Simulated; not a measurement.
# Cl12Hf2Fe2, PBE: a self-consistent calculation at fixed positions

Program: an electronic-structure code (development build), plane waves with its own PAW datasets. The cell is strained, with displaced atoms. It was generated, and needn't be a real material.

## Input

Lengths are in Å, energies in eV and positions fractional. Keys for the starting density, mixing and convergence are left out.

```yaml
crystal:
  lattice:
    - [3.113579, 5.422513, -0.003449]
    - [-3.105525, 5.417863, -0.007089]
    - [0.006833, -0.011423, 11.711702]
  atoms:
    - { symbol: Cl, position: [0.323633, 0.97243, 0.625203] }
    - { symbol: Cl, position: [0.715143, 0.329814, 0.623521] }
    - { symbol: Cl, position: [0.964935, 0.699497, 0.636687] }
    - { symbol: Cl, position: [0.678182, 0.997775, 0.865587] }
    - { symbol: Cl, position: [0.986702, 0.334219, 0.86279] }
    - { symbol: Cl, position: [0.322323, 0.705739, 0.865119] }
    - { symbol: Cl, position: [0.64863, 0.029202, 0.371647] }
    - { symbol: Cl, position: [0.318464, 0.645215, 0.377372] }
    - { symbol: Cl, position: [0.016592, 0.274198, 0.360097] }
    - { symbol: Cl, position: [0.337561, 0.004417, 0.130279] }
    - { symbol: Cl, position: [0.045045, 0.638188, 0.13204] }
    - { symbol: Cl, position: [0.637365, 0.344277, 0.125534] }
    - { symbol: Hf, position: [0.656059, 0.668491, 0.746204] }
    - { symbol: Hf, position: [0.350604, 0.319895, 0.247143] }
    - { symbol: Fe, position: [0.995996, 0.973954, 0.769713] }
    - { symbol: Fe, position: [0.007163, 0.998865, 0.246307] }
kpoints:
  mp_grid: { grid: [4, 4, 2], shift: [0.5, 0.0, 0.0] }
magnetization:
  spin_polarized: false
scf:
  occupations: { method: fermi_dirac }
  lower_state_search: "off"
hamiltonian:
  pseudopotentials: { kind: paw }
  xc: pbe
basis:
  ecutwfc: 420
```

## Result

- Free energy: -53376.6903 eV per cell, -3336.0431 eV per atom (its zero depends on the PAW datasets)
- Energy extrapolated to zero smearing: -53376.6041 eV per cell
- Valence electrons: 168
- k-points at the start of the run: 16
- Spin: not polarised

Electrons near each atom are the smooth valence density's integral over a sphere (radii in Å: Cl 1.28, Hf 1.40, Fe 1.40). The spheres may overlap, only waves up to 11 Å⁻¹ are summed, and the values aren't ionic charges.

| Atom | Electrons |
|---|---|
| Cl 1 | 6.22 |
| Cl 2 | 6.23 |
| Cl 3 | 6.27 |
| Cl 4 | 6.28 |
| Cl 5 | 6.24 |
| Cl 6 | 6.34 |
| Cl 7 | 6.27 |
| Cl 8 | 6.22 |
| Cl 9 | 6.29 |
| Cl 10 | 6.25 |
| Cl 11 | 6.28 |
| Cl 12 | 6.26 |
| Hf 13 | 24.00 |
| Hf 14 | 24.12 |
| Fe 15 | 15.63 |
| Fe 16 | 15.33 |

Long-wave Fourier components of the smooth valence density, as its integral over the cell times exp(-iG·r), in electrons:

| h k l | d, Å | Re | Im |
|---|---|---|---|
| 0 0 1 | 11.712 | 1.56 | 0.23 |
| 0 0 2 | 5.856 | -78.9 | 0.77 |
| 1 1 0 | 5.420 | 10.5 | 0.57 |
| 1 0 0 | 5.398 | 3.78 | -0.89 |
| 0 1 0 | 5.391 | 10.0 | 0.95 |
| 1 1 -1 | 4.923 | -37.7 | 1.86 |
| 1 1 1 | 4.915 | 38.9 | 2.22 |
| 1 0 1 | 4.902 | -39.0 | 1.27 |
| 1 0 -1 | 4.902 | 41.3 | -5.09 |
| 0 1 -1 | 4.901 | 44.8 | 0.09 |
| 0 1 1 | 4.893 | -43.7 | -0.42 |
| 1 1 -2 | 3.982 | -3.55 | -5.54 |
| 1 1 2 | 3.974 | -7.05 | 2.85 |
| 0 1 -2 | 3.970 | -8.39 | -6.88 |

This state isn't known to be the ground state.
